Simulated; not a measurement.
# Rb2P2O8H4, r2SCAN: a self-consistent calculation at fixed positions

Program: an electronic-structure code (development build), plane waves with its own PAW datasets. The cell is a known structure type with other elements put in, at an estimated volume, with no exact symmetry. It was generated, and needn't be a real material.

## Input

Lengths are in Å, energies in eV and positions fractional. Keys for the starting density, mixing and convergence are left out.

```yaml
crystal:
  lattice:
    - [-0.03946881, 5.28491689, 3.48242513]
    - [-0.08933068, -5.26458702, 3.45166564]
    - [5.34391688, 0.01498092, -3.56532468]
  atoms:
    - { symbol: Rb, position: [0.507178, 0.518496, 0.999097] }
    - { symbol: Rb, position: [0.263932, 0.762082, 0.500698] }
    - { symbol: P, position: [0.002767, 0.005082, 0.00623] }
    - { symbol: P, position: [0.747235, 0.248171, 0.502867] }
    - { symbol: O, position: [0.273763, 0.212392, 0.231626] }
    - { symbol: O, position: [0.972183, 0.041792, 0.771254] }
    - { symbol: O, position: [0.804356, 0.227917, 0.266854] }
    - { symbol: O, position: [0.973465, 0.518796, 0.737621] }
    - { symbol: O, position: [0.965996, 0.728871, 0.934152] }
    - { symbol: O, position: [0.804909, 0.035936, 0.069928] }
    - { symbol: O, position: [0.775892, 0.043836, 0.563465] }
    - { symbol: O, position: [0.465301, 0.199341, 0.425899] }
    - { symbol: H, position: [0.292646, 0.363045, 0.37019] }
    - { symbol: H, position: [0.983496, 0.917249, 0.626742] }
    - { symbol: H, position: [0.640945, 0.220855, 0.112839] }
    - { symbol: H, position: [0.105689, 0.534336, 0.864372] }
kpoints:
  mp_grid: { grid: [4, 4, 4], shift: [0.0, 0.5, 0.0] }
magnetization:
  spin_polarized: false
scf:
  occupations: { method: gaussian, width: 0.2023 }
  lower_state_search: "off"
hamiltonian:
  pseudopotentials: { kind: paw }
  xc: r2scan
basis:
  ecutwfc: 500
```

## Result

- Free energy: -12664.7956 eV per cell, -791.5497 eV per atom (its zero depends on the PAW datasets)
- Energy extrapolated to zero smearing: -12664.7520 eV per cell
- Valence electrons: 80
- k-points at the start of the run: 32
- Spin: not polarised

Electrons near each atom are the smooth valence density's integral over a sphere (radii in Å: Rb 1.40, P 1.39, O 0.95, H 0.66). The spheres may overlap, only waves up to 11 Å⁻¹ are summed, and the values aren't ionic charges.

| Atom | Electrons |
|---|---|
| Rb 1 | 7.49 |
| Rb 2 | 7.50 |
| P 3 | 10.24 |
| P 4 | 9.51 |
| O 5 | 6.26 |
| O 6 | 6.13 |
| O 7 | 6.03 |
| O 8 | 6.28 |
| O 9 | 6.02 |
| O 10 | 6.16 |
| O 11 | 6.08 |
| O 12 | 6.03 |
| H 13 | 0.96 |
| H 14 | 0.86 |
| H 15 | 0.70 |
| H 16 | 1.20 |

Long-wave Fourier components of the smooth valence density, as the integral over the cell of the density times exp(-iG·r), in electrons:

| h k l | d, Å | Re | Im |
|---|---|---|---|
| 0 0 1 | 5.277 | 0.41 | -0.35 |
| 1 -1 0 | 5.274 | -0.17 | 1.66 |
| 0 1 -1 | 5.146 | 10.2 | 10.3 |
| 1 0 -1 | 5.145 | 10.6 | -10.3 |
| 1 0 0 | 5.034 | 11.1 | 8.78 |
| 0 1 0 | 4.991 | 10.5 | -10.7 |
| 1 -1 1 | 3.748 | 17.6 | -0.83 |
| 1 -1 -1 | 3.712 | 18.1 | 0.69 |
| 1 1 -1 | 3.465 | 1.70 | -0.20 |
| 0 1 -2 | 3.054 | 4.25 | 16.6 |
| 1 0 -2 | 3.044 | -16.4 | 3.71 |
| 1 -2 1 | 3.020 | -12.6 | 3.57 |
| 2 -1 -1 | 3.020 | 3.62 | -13.6 |
| 2 -1 0 | 3.006 | -14.9 | -1.82 |

This state isn't known to be the ground state.
